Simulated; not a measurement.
# Se4Ti8, PBE +U: a self-consistent calculation at fixed positions

Program: an electronic-structure code (development build), plane waves with its own PAW datasets. The cell is a known structure type with other elements put in, then strained and with its atoms displaced. It was generated, and needn't be a real material.

## Input

Lengths are in Å, energies in eV and positions fractional. Keys for the starting density, mixing and convergence are left out.

```yaml
crystal:
  lattice:
    - [-2.82498, 6.01598, 3.173606]
    - [2.82537, -2.847937, 6.027497]
    - [3.068721, 3.122146, 0.015429]
  atoms:
    - { symbol: Se, position: [0.993304, 0.005586, 0.996067] }
    - { symbol: Se, position: [0.007928, 0.500184, 0.514132] }
    - { symbol: Se, position: [0.462646, 0.76926, 0.752388] }
    - { symbol: Se, position: [0.515502, 0.253732, 0.22261] }
    - { symbol: Ti, position: [0.134819, 0.187265, 0.438715], spin: 1.0 }
    - { symbol: Ti, position: [0.127659, 0.696168, 0.909701], spin: 1.0 }
    - { symbol: Ti, position: [0.610198, 0.928113, 0.21449], spin: 1.0 }
    - { symbol: Ti, position: [0.640843, 0.441619, 0.66781], spin: 1.0 }
    - { symbol: Ti, position: [0.365843, 0.553148, 0.302337], spin: 1.0 }
    - { symbol: Ti, position: [0.364973, 0.048067, 0.80053], spin: 1.0 }
    - { symbol: Ti, position: [0.870093, 0.286911, 0.077218], spin: 1.0 }
    - { symbol: Ti, position: [0.888395, 0.819169, 0.516779], spin: 1.0 }
kpoints:
  mp_grid: { grid: [3, 3, 4], shift: [0.0, 0.0, 0.0] }
magnetization:
  spin_polarized: true
scf:
  occupations: { method: fermi_dirac }
hamiltonian:
  pseudopotentials: { kind: paw }
  xc: pbe
  hubbard:
    sites: [{ species: Ti, l: d, u_eff: 4.79 }]
    projectors: all-electron-ortho-atomic
basis:
  ecutwfc: 420
```

## Result

- Free energy: -41847.3000 eV per cell, -3487.2750 eV per atom (its zero depends on the PAW datasets)
- Energy extrapolated to zero smearing: -41847.2464 eV per cell
- Valence electrons: 160
- k-points at the start of the run: 19
- Spin: collinear
- Total spin moment of the cell: about 0.2 μB

Electrons near each atom are the smooth valence density's integral over a sphere (radii in Å: Se 1.40, Ti 1.40). The spheres may overlap, only waves up to 11 Å⁻¹ are summed, and the values aren't ionic charges. The spin moments are the program's own, from other spheres that don't overlap.

| Atom | Electrons | Spin moment, μB |
|---|---|---|
| Se 1 | 15.62 | -0.01 |
| Se 2 | 15.51 | -0.01 |
| Se 3 | 15.68 | -0.01 |
| Se 4 | 15.50 | -0.02 |
| Ti 5 | 10.97 | -1.51 |
| Ti 6 | 11.13 | -1.40 |
| Ti 7 | 10.99 | -1.48 |
| Ti 8 | 10.86 | -1.59 |
| Ti 9 | 11.04 | 1.62 |
| Ti 10 | 11.24 | 1.38 |
| Ti 11 | 11.15 | 1.51 |
| Ti 12 | 10.97 | 1.63 |

Long-wave Fourier components of the smooth valence density, as its integral over the cell times exp(-iG·r), in electrons:

| h k l | d, Å | Re | Im |
|---|---|---|---|
| 0 1 0 | 7.191 | 3.82 | 0.06 |
| 1 0 0 | 6.942 | 1.28 | -4.05 |
| 1 -1 0 | 5.314 | -6.42 | 0.47 |
| 1 1 0 | 4.726 | 5.26 | -0.82 |
| 1 0 1 | 4.197 | 4.78 | 2.43 |
| 0 0 1 | 4.152 | -1.87 | -1.09 |
| 1 -1 1 | 3.685 | 2.87 | -6.83 |
| 0 1 1 | 3.649 | -0.41 | -2.15 |
| 0 2 0 | 3.595 | -0.15 | 3.77 |
| 1 1 1 | 3.567 | 53.3 | 0.75 |
| 0 1 -1 | 3.545 | 48.2 | -3.24 |
| 2 0 0 | 3.471 | 43.2 | 3.23 |
| 1 -2 0 | 3.357 | 41.7 | 5.75 |
| 2 -1 0 | 3.280 | 10.2 | 2.20 |

A later search on this cell and these settings reached a state 3.6 meV per atom lower, so the state above isn't the ground state.
